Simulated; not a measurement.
# O8TaRb3, BLYP: a self-consistent calculation at fixed positions

Program: an electronic-structure code (development build), plane waves with its own PAW datasets. The cell is a slab in vacuum. It was generated, and needn't be a real material.

## Input

Lengths are in Å, energies in eV and positions fractional. Keys for the starting density, mixing and convergence are left out.

```yaml
crystal:
  lattice:
    - [6.462345, 0.0, 0.0]
    - [2.553729, 5.884946, 0.0]
    - [0.0, 0.0, 22.02147242]
  atoms:
    - { symbol: O, position: [0.948034, 0.233108, 0.44240507] }
    - { symbol: O, position: [0.541594, 0.300396, 0.59004618] }
    - { symbol: O, position: [0.094533, 0.832981, 0.51247892] }
    - { symbol: O, position: [0.593325, 0.884544, 0.40957571] }
    - { symbol: Ta, position: [0.901858, 0.921112, 0.42939756] }
    - { symbol: Rb, position: [0.18712, 0.198848, 0.55221265] }
    - { symbol: O, position: [0.817222, 0.255383, 0.38598691] }
    - { symbol: O, position: [0.728384, 0.334573, 0.60906422] }
    - { symbol: O, position: [0.060466, 0.643405, 0.49551155] }
    - { symbol: O, position: [0.576647, 0.996571, 0.46605368] }
    - { symbol: Rb, position: [0.54737, 0.551767, 0.48997108] }
    - { symbol: Rb, position: [0.82815, 0.849591, 0.61401309] }
kpoints:
  mp_grid: { grid: [3, 3, 1], shift: [0.5, 0.0, 0.0] }
magnetization:
  spin_polarized: false
scf:
  occupations: { method: fermi_dirac }
  lower_state_search: "off"
hamiltonian:
  pseudopotentials: { kind: paw }
  xc: blyp
efield:
  axis: 3
  dipole_correction: true
basis:
  ecutwfc: 420
```

## Result

- Free energy: -24341.0459 eV per cell, -2028.4205 eV per atom (its zero depends on the PAW datasets)
- Energy extrapolated to zero smearing: -24340.9109 eV per cell
- Valence electrons: 88
- k-points at the start of the run: 5
- Spin: not polarised

Electrons near each atom are the smooth valence density's integral over a sphere (radii in Å: O 0.95, Ta 1.40, Rb 1.40). The spheres may overlap, only waves up to 11 Å⁻¹ are summed, and the values aren't ionic charges.

| Atom | Electrons |
|---|---|
| O 1 | 5.63 |
| O 2 | 5.71 |
| O 3 | 5.82 |
| O 4 | 5.69 |
| Ta 5 | 11.03 |
| Rb 6 | 7.46 |
| O 7 | 5.57 |
| O 8 | 5.69 |
| O 9 | 5.79 |
| O 10 | 5.70 |
| Rb 11 | 7.49 |
| Rb 12 | 7.45 |

Long-wave Fourier components of the smooth valence density, as the integral over the cell of the density times exp(-iG·r), in electrons:

| h k l | d, Å | Re | Im |
|---|---|---|---|
| 0 0 1 | 22.021 | -77.9 | -0.72 |
| 0 0 2 | 11.011 | 52.1 | 2.89 |
| 0 0 3 | 7.340 | -21.5 | -6.67 |
| 1 0 0 | 5.928 | 9.12 | 22.3 |
| 0 1 0 | 5.885 | 13.4 | -2.57 |
| 1 0 1 | 5.724 | -5.56 | -20.1 |
| 1 0 -1 | 5.724 | -11.0 | -13.8 |
| 0 1 1 | 5.685 | -8.68 | -5.13 |
| 0 1 -1 | 5.685 | -14.2 | 6.96 |
| 0 0 4 | 5.505 | -2.68 | 10.7 |
| 1 1 0 | 5.383 | 10.2 | 10.9 |
| 1 1 1 | 5.229 | -12.1 | -9.86 |
| 1 1 -1 | 5.229 | -5.19 | -9.18 |
| 1 0 2 | 5.220 | 0.09 | 8.96 |

This state isn't known to be the ground state.
